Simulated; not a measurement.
# Si4Ho2, r2SCAN +U: a self-consistent calculation at fixed positions

Program: an electronic-structure code (development build), plane waves with its own PAW datasets. The cell matches entry 1538812 of the Crystallography Open Database, at 1.010 times its volume per atom.

## Input

Lengths are in Å, energies in eV and positions fractional. Keys for the starting density, mixing and convergence are left out.

```yaml
crystal:
  lattice:
    - [3.82925986, 0.0, 0.0]
    - [-3.82925986, 6.63246672, 0.0]
    - [0.0, 0.0, 4.12127102]
  atoms:
    - { symbol: Si, position: [0.3333, 0.33335, 0.5] }
    - { symbol: Si, position: [0.3333, 0.83335, 0.5] }
    - { symbol: Si, position: [0.6666, 0.16665, 0.5] }
    - { symbol: Si, position: [0.6666, 0.66665, 0.5] }
    - { symbol: Ho, position: [0.0, 0.0, 0.0], spin: 4.0 }
    - { symbol: Ho, position: [0.0, 0.5, 0.0], spin: -4.0 }
kpoints:
  mp_grid: { grid: [5, 3, 5], shift: [0.0, 0.5, 0.5] }
magnetization:
  spin_polarized: true
scf:
  occupations: { method: fermi_dirac, width: 0.0475 }
hamiltonian:
  pseudopotentials: { kind: paw }
  xc: r2scan
  hubbard:
    projectors: all-electron-ortho-atomic
    sites: [{ species: Ho, l: f, u_eff: 4.89 }]
basis:
  ecutwfc: 500
```

## Result

- Free energy: -25222.5334 eV per cell, -4203.7556 eV per atom (its zero depends on the PAW datasets)
- Energy extrapolated to zero smearing: -25222.5213 eV per cell
- Valence electrons: 58
- k-points at the start of the run: 38 (the crystal's symmetry wasn't imposed)
- Spin: collinear
- Total spin moment of the cell: about 0.0 μB

Electrons near each atom are the smooth valence density's integral over a sphere (radii in Å: Si 1.40, Ho 1.40). The spheres may overlap, only waves up to 11 Å⁻¹ are summed, and the values aren't ionic charges. The spin moments are the program's own, from other spheres that don't overlap.

| Atom | Electrons | Spin moment, μB |
|---|---|---|
| Si 1 | 3.99 | 0.01 |
| Si 2 | 3.99 | -0.01 |
| Si 3 | 3.99 | -0.01 |
| Si 4 | 3.99 | 0.01 |
| Ho 5 | 18.88 | 4.07 |
| Ho 6 | 18.88 | -4.07 |

Long-wave Fourier components of the smooth valence density, as its integral over the cell times exp(-iG·r), in electrons:

| h k l | d, Å | Re | Im |
|---|---|---|---|
| 0 0 1 | 4.121 | 23.8 | 0.00 |
| 1 0 0 | 3.316 | 25.7 | 0.00 |
| 1 -2 0 | 3.316 | 25.8 | 0.00 |
| 0 2 0 | 3.316 | 25.7 | 0.00 |
| 1 0 1 | 2.584 | 25.1 | 0.00 |
| 1 0 -1 | 2.584 | 25.1 | 0.00 |
| 1 -2 1 | 2.584 | 25.1 | 0.00 |
| 1 -2 -1 | 2.584 | 25.1 | 0.00 |
| 0 2 1 | 2.584 | 25.1 | 0.00 |
| 0 2 -1 | 2.584 | 25.1 | 0.00 |
| 0 0 2 | 2.061 | 19.3 | 0.00 |
| 2 -2 0 | 1.915 | 17.2 | 0.00 |
| 1 2 0 | 1.915 | 17.2 | 0.00 |
| 1 -4 0 | 1.915 | 17.2 | 0.00 |

This state isn't known to be the ground state. An open f shell has many self-consistent states, and a run often ends in a higher one.
